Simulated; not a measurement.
# PtGa2, LDA with spin-orbit coupling: a self-consistent calculation at fixed positions

Program: an electronic-structure code (development build), plane waves with its own PAW datasets. The cell matches entry 9009033 of the Crystallography Open Database, at 0.973 times its volume per atom.

## Input

Lengths are in Å, energies in eV and positions fractional. Keys for the starting density, mixing and convergence are left out.

```yaml
crystal:
  lattice:
    - [0.0, 2.92816, 2.92816]
    - [2.92816, 0.0, 2.92816]
    - [2.92816, 2.92816, 0.0]
  atoms:
    - { symbol: Pt, position: [0.0, 0.0, 0.0] }
    - { symbol: Ga, position: [0.25, 0.25, 0.25] }
    - { symbol: Ga, position: [0.75, 0.75, 0.75] }
kpoints:
  mp_grid: { grid: [5, 5, 5], shift: [0.0, 0.0, 0.0] }
magnetization:
  noncollinear: true
  spin_orbit: true
scf:
  occupations: { method: cold, width: 0.0782 }
hamiltonian:
  pseudopotentials: { kind: paw_fr }
  xc: lda
basis:
  ecutwfc: 420
```

## Result

- Free energy: -19694.0862 eV per cell, -6564.6954 eV per atom (its zero depends on the PAW datasets)
- Energy extrapolated to zero smearing: -19694.0847 eV per cell
- Valence electrons: 44
- k-points at the start of the run: 10
- Spin: spinor wavefunctions, with every site's spin moment under 0.01 μB

Electrons near each atom are the smooth valence density's integral over a sphere (radii in Å: Pt 1.40, Ga 1.40). The spheres may overlap, only waves up to 11 Å⁻¹ are summed, and the values aren't ionic charges.

| Atom | Electrons |
|---|---|
| Pt 1 | 17.50 |
| Ga 2 | 12.34 |
| Ga 3 | 12.34 |

Long-wave Fourier components of the smooth valence density, as its integral over the cell times exp(-iG·r), in electrons:

| h k l | d, Å | Re | Im |
|---|---|---|---|
| 0 1 0 | 3.381 | 12.0 | 0.00 |
| 1 0 0 | 3.381 | 12.0 | 0.00 |
| 1 1 1 | 3.381 | 12.0 | 0.00 |
| 0 0 1 | 3.381 | 12.0 | 0.00 |
| 0 1 1 | 2.928 | -7.27 | 0.00 |
| 1 0 1 | 2.928 | -7.27 | 0.00 |
| 1 1 0 | 2.928 | -7.27 | 0.00 |
| 1 1 2 | 2.071 | 20.9 | 0.00 |
| 1 -1 0 | 2.071 | 20.9 | 0.00 |
| 0 1 -1 | 2.071 | 20.9 | 0.00 |
| 1 0 -1 | 2.071 | 20.9 | 0.00 |
| 1 2 1 | 2.071 | 20.9 | 0.00 |
| 2 1 1 | 2.071 | 20.9 | 0.00 |
| 0 2 1 | 1.766 | 4.90 | 0.00 |

This state isn't known to be the ground state.
